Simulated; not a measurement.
# ReO6Sr2Zn, PBE: a self-consistent calculation at fixed positions

Program: an electronic-structure code (development build), plane waves with its own PAW datasets. The cell is strained, with displaced atoms. It was generated, and needn't be a real material.

## Input

Lengths are in Å, energies in eV and positions fractional. Keys for the starting density, mixing and convergence are left out.

```yaml
crystal:
  lattice:
    - [0.029503, 5.443052, -0.111923]
    - [5.527361, 0.029503, -0.064786]
    - [2.824917, 2.816584, -4.006175]
  atoms:
    - { symbol: Re, position: [0.509652, 0.499621, 0.99704] }
    - { symbol: O, position: [0.262958, 0.261242, 0.477478] }
    - { symbol: O, position: [0.733581, 0.749899, 0.519265] }
    - { symbol: O, position: [0.235584, 0.298997, 0.989526] }
    - { symbol: O, position: [0.302196, 0.769961, 0.986427] }
    - { symbol: O, position: [0.785093, 0.70961, 0.992176] }
    - { symbol: O, position: [0.700089, 0.20861, 0.001056] }
    - { symbol: Sr, position: [0.741213, 0.255948, 0.505242] }
    - { symbol: Sr, position: [0.271277, 0.759525, 0.483352] }
    - { symbol: Zn, position: [0.003671, 0.986249, 0.003079] }
kpoints:
  mp_grid: { grid: [4, 4, 5], shift: [0.0, 0.0, 0.5] }
magnetization:
  spin_polarized: false
scf:
  occupations: { method: gaussian, width: 0.1207 }
  lower_state_search: "off"
hamiltonian:
  pseudopotentials: { kind: paw }
  xc: pbe
basis:
  ecutwfc: 420
```

## Result

- Free energy: -24686.1720 eV per cell, -2468.6172 eV per atom (its zero depends on the PAW datasets)
- Energy extrapolated to zero smearing: -24686.1459 eV per cell
- Valence electrons: 83
- k-points at the start of the run: 42
- Spin: not polarised

Electrons near each atom are the smooth valence density's integral over a sphere (radii in Å: Re 1.40, O 0.95, Sr 1.40, Zn 1.40). The spheres may overlap, only waves up to 11 Å⁻¹ are summed, and the values aren't ionic charges.

| Atom | Electrons |
|---|---|
| Re 1 | 15.12 |
| O 2 | 5.78 |
| O 3 | 5.79 |
| O 4 | 5.77 |
| O 5 | 5.81 |
| O 6 | 5.79 |
| O 7 | 5.79 |
| Sr 8 | 8.10 |
| Sr 9 | 8.11 |
| Zn 10 | 11.92 |

Long-wave Fourier components of the smooth valence density, as its integral over the cell times exp(-iG·r), in electrons:

| h k l | d, Å | Re | Im |
|---|---|---|---|
| 0 1 1 | 4.565 | -2.63 | 0.50 |
| 1 0 1 | 4.555 | -2.25 | -0.09 |
| 0 1 0 | 4.466 | -2.15 | 1.03 |
| 1 0 0 | 4.384 | -4.82 | 0.36 |
| 0 0 1 | 3.914 | 17.7 | 0.46 |
| 1 1 1 | 3.896 | 16.5 | 1.77 |
| 1 -1 0 | 3.857 | 16.6 | -0.89 |
| 1 1 2 | 2.827 | 14.9 | 0.82 |
| 1 -1 1 | 2.765 | 14.3 | -1.01 |
| 0 2 1 | 2.763 | 17.0 | -1.05 |
| 1 -1 -1 | 2.730 | 14.3 | -1.60 |
| 2 0 1 | 2.720 | 16.7 | -0.94 |
| 1 1 0 | 2.700 | 13.7 | 0.79 |
| 1 0 2 | 2.391 | 2.42 | -0.32 |

This state isn't known to be the ground state.
